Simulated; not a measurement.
# Co5Yb, PBE: a self-consistent calculation at fixed positions

Program: an electronic-structure code (development build), plane waves with its own PAW datasets. The cell is a known structure type with other elements put in, then strained and with its atoms displaced. It was generated, and needn't be a real material.

## Input

Lengths are in Å, energies in eV and positions fractional. Keys for the starting density, mixing and convergence are left out.

```yaml
crystal:
  lattice:
    - [5.260558, 0.119726, 0.122243]
    - [-2.526593, 4.430211, -0.116217]
    - [0.074057, -0.038541, 3.13223]
  atoms:
    - { symbol: Co, position: [0.498379, 0.996522, 0.47875] }
    - { symbol: Co, position: [0.497062, 0.494886, 0.498571] }
    - { symbol: Co, position: [0.000326, 0.496577, 0.496346] }
    - { symbol: Yb, position: [0.999133, 0.00244, 0.983743] }
    - { symbol: Co, position: [0.327417, 0.665614, 0.011128] }
    - { symbol: Co, position: [0.668861, 0.336482, 0.993394] }
kpoints:
  mp_grid: { grid: [4, 4, 6], shift: [0.5, 0.5, 0.0] }
magnetization:
  spin_polarized: false
scf:
  occupations: { method: fermi_dirac }
  lower_state_search: "off"
hamiltonian:
  pseudopotentials: { kind: paw }
  xc: pbe
basis:
  ecutwfc: 420
```

## Result

- Free energy: -39422.9022 eV per cell, -6570.4837 eV per atom (its zero depends on the PAW datasets)
- Energy extrapolated to zero smearing: -39422.6398 eV per cell
- Valence electrons: 109
- k-points at the start of the run: 48
- Spin: not polarised

Electrons near each atom are the smooth valence density's integral over a sphere (radii in Å: Co 1.39, Yb 1.40). The spheres may overlap, only waves up to 11 Å⁻¹ are summed, and the values aren't ionic charges.

| Atom | Electrons |
|---|---|
| Co 1 | 17.48 |
| Co 2 | 17.51 |
| Co 3 | 17.44 |
| Yb 4 | 22.21 |
| Co 5 | 17.80 |
| Co 6 | 17.74 |

Long-wave Fourier components of the smooth valence density, as the integral over the cell of the density times exp(-iG·r), in electrons:

| h k l | d, Å | Re | Im |
|---|---|---|---|
| 1 0 0 | 4.628 | -9.01 | -0.51 |
| 0 1 0 | 4.485 | -9.97 | -0.68 |
| 1 -1 0 | 4.443 | -9.94 | 0.46 |
| 0 0 1 | 3.129 | 3.97 | -0.78 |
| 1 1 0 | 2.652 | 26.8 | -0.04 |
| 1 0 1 | 2.627 | 14.2 | 3.41 |
| 2 -1 0 | 2.626 | 26.6 | 1.32 |
| 1 -1 1 | 2.625 | 15.8 | 3.28 |
| 0 1 -1 | 2.598 | 13.6 | -0.31 |
| 1 0 -1 | 2.558 | 16.3 | -2.70 |
| 1 -2 0 | 2.548 | 26.1 | 1.50 |
| 0 1 1 | 2.535 | 15.6 | 0.71 |
| 1 -1 -1 | 2.496 | 13.0 | -3.51 |
| 2 0 0 | 2.314 | 34.1 | 0.44 |

This state isn't known to be the ground state. Spin polarisation was switched off, and a magnetic state may lie much lower.
